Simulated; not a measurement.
# Al2W2O8, r2SCAN: a self-consistent calculation at fixed positions

Program: an electronic-structure code (development build), plane waves with its own PAW datasets. The cell is strained, with displaced atoms. It was generated, and needn't be a real material.

## Input

Lengths are in Å, energies in eV and positions fractional. Keys for the starting density, mixing and convergence are left out.

```yaml
crystal:
  lattice:
    - [4.634578, 3.05047, 0.069648]
    - [4.57443, -2.954856, -0.056721]
    - [0.177784, -0.098592, -4.422222]
  atoms:
    - { symbol: Al, position: [0.27619, 0.25464, 0.550284] }
    - { symbol: Al, position: [0.747875, 0.747584, 0.488506] }
    - { symbol: W, position: [0.778822, 0.24362, 0.994009] }
    - { symbol: W, position: [0.245333, 0.742892, 0.979205] }
    - { symbol: O, position: [0.386097, 0.921303, 0.699449] }
    - { symbol: O, position: [0.071249, 0.612527, 0.326602] }
    - { symbol: O, position: [0.595088, 0.076872, 0.326237] }
    - { symbol: O, position: [0.913758, 0.386466, 0.691158] }
    - { symbol: O, position: [0.096404, 0.109079, 0.199704] }
    - { symbol: O, position: [0.894037, 0.886456, 0.778124] }
    - { symbol: O, position: [0.405975, 0.409012, 0.765501] }
    - { symbol: O, position: [0.608407, 0.580488, 0.187256] }
kpoints:
  mp_grid: { grid: [4, 4, 4], shift: [0.5, 0.5, 0.0] }
magnetization:
  spin_polarized: false
scf:
  occupations: { method: cold, width: 0.0681 }
  lower_state_search: "off"
hamiltonian:
  pseudopotentials: { kind: paw }
  xc: r2scan
basis:
  ecutwfc: 500
```

## Result

- Free energy: -26432.9631 eV per cell, -2202.7469 eV per atom (its zero depends on the PAW datasets)
- Energy extrapolated to zero smearing: -26432.9631 eV per cell
- Valence electrons: 82
- k-points at the start of the run: 32
- Spin: not polarised

Electrons near each atom are the smooth valence density's integral over a sphere (radii in Å: Al 1.40, W 1.40, O 0.95). The spheres may overlap, only waves up to 11 Å⁻¹ are summed, and the values aren't ionic charges.

| Atom | Electrons |
|---|---|
| Al 1 | 4.23 |
| Al 2 | 3.92 |
| W 3 | 13.27 |
| W 4 | 12.96 |
| O 5 | 5.91 |
| O 6 | 5.84 |
| O 7 | 5.86 |
| O 8 | 5.92 |
| O 9 | 5.83 |
| O 10 | 5.84 |
| O 11 | 5.95 |
| O 12 | 5.85 |

Long-wave Fourier components of the smooth valence density, as the integral over the cell of the density times exp(-iG·r), in electrons:

| h k l | d, Å | Re | Im |
|---|---|---|---|
| 1 0 0 | 5.077 | 2.94 | 0.44 |
| 0 1 0 | 4.976 | 0.35 | -0.14 |
| 1 1 0 | 4.600 | 15.7 | -0.70 |
| 0 0 1 | 4.419 | 13.7 | 2.98 |
| 0 1 1 | 3.403 | -0.66 | 0.12 |
| 1 0 -1 | 3.359 | -0.89 | 0.66 |
| 1 0 1 | 3.309 | 3.53 | -0.14 |
| 1 1 1 | 3.252 | 19.3 | -1.68 |
| 0 1 -1 | 3.214 | -0.34 | 0.27 |
| 1 1 -1 | 3.126 | 21.3 | -5.24 |
| 1 -1 0 | 3.000 | -13.2 | 0.15 |
| 2 1 0 | 2.756 | 0.74 | -0.90 |
| 1 2 0 | 2.707 | -6.23 | -0.36 |
| 2 0 0 | 2.539 | -0.43 | 2.47 |

This state isn't known to be the ground state.
